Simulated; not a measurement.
# Zn6Ce2Sb3, a composed functional: a self-consistent calculation at fixed positions

Program: an electronic-structure code (development build), plane waves with its own PAW datasets. The cell is a crystal's, with a point defect. It was generated, and needn't be a real material.

## Input

Lengths are in Å, energies in eV and positions fractional. Keys for the starting density, mixing and convergence are left out.

```yaml
crystal:
  lattice:
    - [4.120451, 7.035401, -0.2835]
    - [-4.104038, 7.025925, -0.160143]
    - [-0.066137, -0.137326, 4.386403]
  atoms:
    - { symbol: Zn, position: [0.325814, 0.317998, 0.0297] }
    - { symbol: Ce, position: [0.650081, 0.649196, 0.999769] }
    - { symbol: Zn, position: [0.759011, 0.35297, 0.547205] }
    - { symbol: Ce, position: [0.286202, 0.989099, 0.5153] }
    - { symbol: Zn, position: [0.013324, 0.693149, 0.522997] }
    - { symbol: Sb, position: [0.393428, 0.585693, 0.501131] }
    - { symbol: Sb, position: [0.618384, 0.992248, 0.562553] }
    - { symbol: Sb, position: [0.00869, 0.370421, 0.450506] }
    - { symbol: Zn, position: [0.182221, 0.815616, 0.059755] }
    - { symbol: Zn, position: [0.835534, 0.981621, 0.053203] }
    - { symbol: Zn, position: [0.982495, 0.202458, 0.012398] }
kpoints:
  mp_grid: { grid: [3, 3, 4], shift: [0.5, 0.5, 0.0] }
magnetization:
  spin_polarized: false
scf:
  occupations: { method: fermi_dirac, width: 0.0159 }
  lower_state_search: "off"
hamiltonian:
  pseudopotentials: { kind: paw }
  xc: { exchange: { rpw86: 0.89, pbe: 0.11 }, correlation: pbe }
basis:
  ecutwfc: 420
```

## Result

- Free energy: -52910.6923 eV per cell, -4810.0629 eV per atom (its zero depends on the PAW datasets)
- Energy extrapolated to zero smearing: -52910.6848 eV per cell
- Valence electrons: 141
- k-points at the start of the run: 19
- Spin: not polarised

Electrons near each atom are the smooth valence density's integral over a sphere (radii in Å: Zn 1.40, Ce 1.40, Sb 1.40). The spheres may overlap, only waves up to 11 Å⁻¹ are summed, and the values aren't ionic charges.

| Atom | Electrons |
|---|---|
| Zn 1 | 10.94 |
| Ce 2 | 9.35 |
| Zn 3 | 11.71 |
| Ce 4 | 9.59 |
| Zn 5 | 11.14 |
| Sb 6 | 13.29 |
| Sb 7 | 13.25 |
| Sb 8 | 13.62 |
| Zn 9 | 11.41 |
| Zn 10 | 11.22 |
| Zn 11 | 11.54 |

Long-wave Fourier components of the smooth valence density, as its integral over the cell times exp(-iG·r), in electrons:

| h k l | d, Å | Re | Im |
|---|---|---|---|
| 1 0 0 | 7.098 | 12.9 | -0.74 |
| 0 1 0 | 7.092 | 0.34 | -1.37 |
| 1 1 0 | 7.020 | 7.40 | -5.67 |
| 0 0 1 | 4.378 | -13.8 | -3.48 |
| 1 -1 0 | 4.111 | -7.40 | 15.3 |
| 2 1 0 | 4.069 | 3.32 | -11.9 |
| 1 2 0 | 4.066 | -21.6 | 23.7 |
| 1 0 -1 | 3.826 | 13.7 | 3.97 |
| 1 1 -1 | 3.824 | 9.80 | 6.28 |
| 0 1 -1 | 3.735 | 16.6 | -4.58 |
| 0 1 1 | 3.716 | 15.8 | -3.32 |
| 1 0 1 | 3.634 | -0.17 | -12.0 |
| 1 1 1 | 3.615 | 9.28 | 0.28 |
| 2 0 0 | 3.549 | -0.65 | 5.91 |

This state isn't known to be the ground state.
